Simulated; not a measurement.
# F6KVCs2, a composed functional: a self-consistent calculation at fixed positions

Program: an electronic-structure code (development build), plane waves with its own PAW datasets. The cell is strained, with displaced atoms. It was generated, and needn't be a real material.

## Input

Lengths are in Å, energies in eV and positions fractional. Keys for the starting density, mixing and convergence are left out.

```yaml
crystal:
  lattice:
    - [-0.209225, 4.731501, 4.634102]
    - [4.423446, -0.003122, 4.427999]
    - [4.551463, 4.653416, -0.131139]
  atoms:
    - { symbol: F, position: [0.847368, 0.238741, 0.178539] }
    - { symbol: F, position: [0.175377, 0.81064, 0.234085] }
    - { symbol: F, position: [0.248268, 0.793384, 0.762087] }
    - { symbol: F, position: [0.824665, 0.183371, 0.751499] }
    - { symbol: F, position: [0.259941, 0.235467, 0.750863] }
    - { symbol: F, position: [0.786932, 0.790261, 0.184716] }
    - { symbol: K, position: [0.510944, 0.495092, 0.510501] }
    - { symbol: V, position: [0.995496, 0.030902, 0.981874] }
    - { symbol: Cs, position: [0.283122, 0.250585, 0.22473] }
    - { symbol: Cs, position: [0.780095, 0.736907, 0.745701] }
kpoints:
  mp_grid: { grid: [3, 4, 4], shift: [0.0, 0.5, 0.5] }
magnetization:
  spin_polarized: false
scf:
  occupations: { method: fermi_dirac }
  lower_state_search: "off"
hamiltonian:
  pseudopotentials: { kind: paw }
  xc: { exchange: { b88: 0.81, slater: 0.19 }, correlation: pbe }
basis:
  ecutwfc: 420
```

## Result

- Free energy: -20564.6833 eV per cell, -2056.4683 eV per atom (its zero depends on the PAW datasets)
- Energy extrapolated to zero smearing: -20564.4960 eV per cell
- Valence electrons: 82
- k-points at the start of the run: 24
- Spin: not polarised

Electrons near each atom are the smooth valence density's integral over a sphere (radii in Å: F 0.96, K 1.40, V 1.40, Cs 1.40). The spheres may overlap, only waves up to 11 Å⁻¹ are summed, and the values aren't ionic charges.

| Atom | Electrons |
|---|---|
| F 1 | 6.71 |
| F 2 | 6.68 |
| F 3 | 6.67 |
| F 4 | 6.71 |
| F 5 | 6.67 |
| F 6 | 6.67 |
| K 7 | 7.90 |
| V 8 | 12.53 |
| Cs 9 | 6.69 |
| Cs 10 | 6.69 |

Long-wave Fourier components of the smooth valence density, as its integral over the cell times exp(-iG·r), in electrons:

| h k l | d, Å | Re | Im |
|---|---|---|---|
| 1 0 0 | 5.533 | 14.6 | -0.66 |
| 0 0 1 | 5.412 | 11.1 | 3.04 |
| 0 1 0 | 5.210 | 12.5 | -2.51 |
| 1 1 1 | 5.205 | 7.31 | -0.07 |
| 1 0 1 | 4.693 | 20.5 | 0.42 |
| 1 1 0 | 4.587 | 18.5 | -2.14 |
| 0 1 1 | 4.582 | 19.4 | -1.14 |
| 1 0 -1 | 3.367 | 12.9 | 5.08 |
| 1 -1 0 | 3.306 | 14.9 | 1.07 |
| 2 1 1 | 3.305 | 10.0 | -7.30 |
| 0 1 -1 | 3.256 | 10.9 | -2.43 |
| 1 1 2 | 3.252 | 10.2 | 0.87 |
| 1 2 1 | 3.130 | 9.53 | 2.82 |
| 2 0 1 | 2.863 | -3.16 | 0.52 |

This state isn't known to be the ground state.
